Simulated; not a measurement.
# Cd2Ru4, PBE: a self-consistent calculation at fixed positions

Program: an electronic-structure code (development build), plane waves with its own PAW datasets. The cell is a known structure type with other elements put in, then strained and with its atoms displaced. It was generated, and needn't be a real material.

## Input

Lengths are in Å, energies in eV and positions fractional. Keys for the starting density, mixing and convergence are left out.

```yaml
crystal:
  lattice:
    - [0.04803, 3.591596, 3.684602]
    - [3.664615, 0.032242, 3.70039]
    - [3.657682, 3.600451, 0.039175]
  atoms:
    - { symbol: Cd, position: [0.983437, 0.983084, 0.008515] }
    - { symbol: Cd, position: [0.265421, 0.246307, 0.232532] }
    - { symbol: Ru, position: [0.659554, 0.592868, 0.633091] }
    - { symbol: Ru, position: [0.104695, 0.602524, 0.649517] }
    - { symbol: Ru, position: [0.602812, 0.588544, 0.162325] }
    - { symbol: Ru, position: [0.534606, 0.126314, 0.690752] }
kpoints:
  mp_grid: { grid: [4, 4, 4], shift: [0.0, 0.5, 0.5] }
magnetization:
  spin_polarized: false
scf:
  occupations: { method: fermi_dirac }
  lower_state_search: "off"
hamiltonian:
  pseudopotentials: { kind: paw }
  xc: pbe
basis:
  ecutwfc: 420
```

## Result

- Free energy: -40020.3368 eV per cell, -6670.0561 eV per atom (its zero depends on the PAW datasets)
- Energy extrapolated to zero smearing: -40020.2017 eV per cell
- Valence electrons: 104
- k-points at the start of the run: 32
- Spin: not polarised

Electrons near each atom are the smooth valence density's integral over a sphere (radii in Å: Cd 1.40, Ru 1.40). The spheres may overlap, only waves up to 11 Å⁻¹ are summed, and the values aren't ionic charges.

| Atom | Electrons |
|---|---|
| Cd 1 | 18.86 |
| Cd 2 | 18.89 |
| Ru 3 | 15.38 |
| Ru 4 | 15.52 |
| Ru 5 | 15.36 |
| Ru 6 | 15.48 |

Long-wave Fourier components of the smooth valence density, as its integral over the cell times exp(-iG·r), in electrons:

| h k l | d, Å | Re | Im |
|---|---|---|---|
| 1 1 1 | 4.237 | 2.23 | -2.46 |
| 0 1 0 | 4.186 | -5.35 | -2.61 |
| 0 0 1 | 4.177 | 4.40 | 2.99 |
| 1 0 0 | 4.163 | -4.11 | -1.54 |
| 1 1 0 | 3.672 | -5.40 | 2.88 |
| 0 1 1 | 3.637 | 6.34 | -2.05 |
| 1 0 1 | 3.580 | 0.10 | 1.01 |
| 1 2 1 | 2.604 | 23.0 | 6.73 |
| 2 1 1 | 2.572 | 21.7 | 10.3 |
| 1 1 2 | 2.566 | 23.4 | 2.34 |
| 1 0 -1 | 2.565 | 20.6 | -0.42 |
| 0 1 -1 | 2.555 | 24.4 | -1.57 |
| 1 -1 0 | 2.537 | 24.1 | -9.77 |
| 2 2 1 | 2.223 | 20.2 | -13.1 |

This state isn't known to be the ground state.
